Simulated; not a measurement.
# Ir4Na2, a composed functional: a self-consistent calculation at fixed positions

Program: an electronic-structure code (development build), plane waves with its own PAW datasets. The cell is a known structure type with other elements put in, then strained and with its atoms displaced. It was generated, and needn't be a real material.

## Input

Lengths are in Å, energies in eV and positions fractional. Keys for the starting density, mixing and convergence are left out.

```yaml
crystal:
  lattice:
    - [0.039569, 3.635974, 3.736346]
    - [3.607268, 0.043703, 3.732212]
    - [3.543922, 3.568493, 0.107049]
  atoms:
    - { symbol: Ir, position: [0.632126, 0.644213, 0.576486] }
    - { symbol: Ir, position: [0.111358, 0.63829, 0.599876] }
    - { symbol: Ir, position: [0.643195, 0.629015, 0.091947] }
    - { symbol: Ir, position: [0.635533, 0.147085, 0.598871] }
    - { symbol: Na, position: [0.975927, 0.020156, 0.976356] }
    - { symbol: Na, position: [0.221059, 0.260651, 0.243666] }
kpoints:
  mp_grid: { grid: [4, 4, 5], shift: [0.0, 0.5, 0.0] }
magnetization:
  spin_polarized: false
scf:
  occupations: { method: gaussian, width: 0.0191 }
  lower_state_search: "off"
hamiltonian:
  pseudopotentials: { kind: paw }
  xc: { exchange: { b88: 0.59, pbe: 0.41 }, correlation: pbesol }
basis:
  ecutwfc: 420
```

## Result

- Free energy: -50872.0087 eV per cell, -8478.6681 eV per atom (its zero depends on the PAW datasets)
- Energy extrapolated to zero smearing: -50872.0079 eV per cell
- Valence electrons: 86
- k-points at the start of the run: 40
- Spin: not polarised

Electrons near each atom are the smooth valence density's integral over a sphere (radii in Å: Ir 1.40, Na 1.40). The spheres may overlap, only waves up to 11 Å⁻¹ are summed, and the values aren't ionic charges.

| Atom | Electrons |
|---|---|
| Ir 1 | 16.30 |
| Ir 2 | 16.33 |
| Ir 3 | 16.40 |
| Ir 4 | 16.33 |
| Na 5 | 8.62 |
| Na 6 | 8.62 |

Long-wave Fourier components of the smooth valence density, as its integral over the cell times exp(-iG·r), in electrons:

| h k l | d, Å | Re | Im |
|---|---|---|---|
| 1 1 1 | 4.233 | -11.3 | -9.68 |
| 1 0 0 | 4.173 | -6.29 | 14.4 |
| 0 1 0 | 4.168 | -10.1 | 10.2 |
| 0 0 1 | 4.071 | -13.3 | 7.23 |
| 1 1 0 | 3.678 | -1.16 | -0.61 |
| 1 0 1 | 3.579 | 0.10 | 0.54 |
| 0 1 1 | 3.555 | 0.59 | 0.36 |
| 2 1 1 | 2.606 | 11.9 | -0.18 |
| 1 2 1 | 2.594 | 12.4 | 3.17 |
| 1 -1 0 | 2.531 | 11.8 | 1.04 |
| 0 1 -1 | 2.527 | 11.5 | -3.25 |
| 1 0 -1 | 2.520 | 11.8 | -0.61 |
| 1 1 2 | 2.513 | 12.3 | 0.91 |
| 2 2 1 | 2.241 | 16.6 | -14.1 |

This state isn't known to be the ground state.
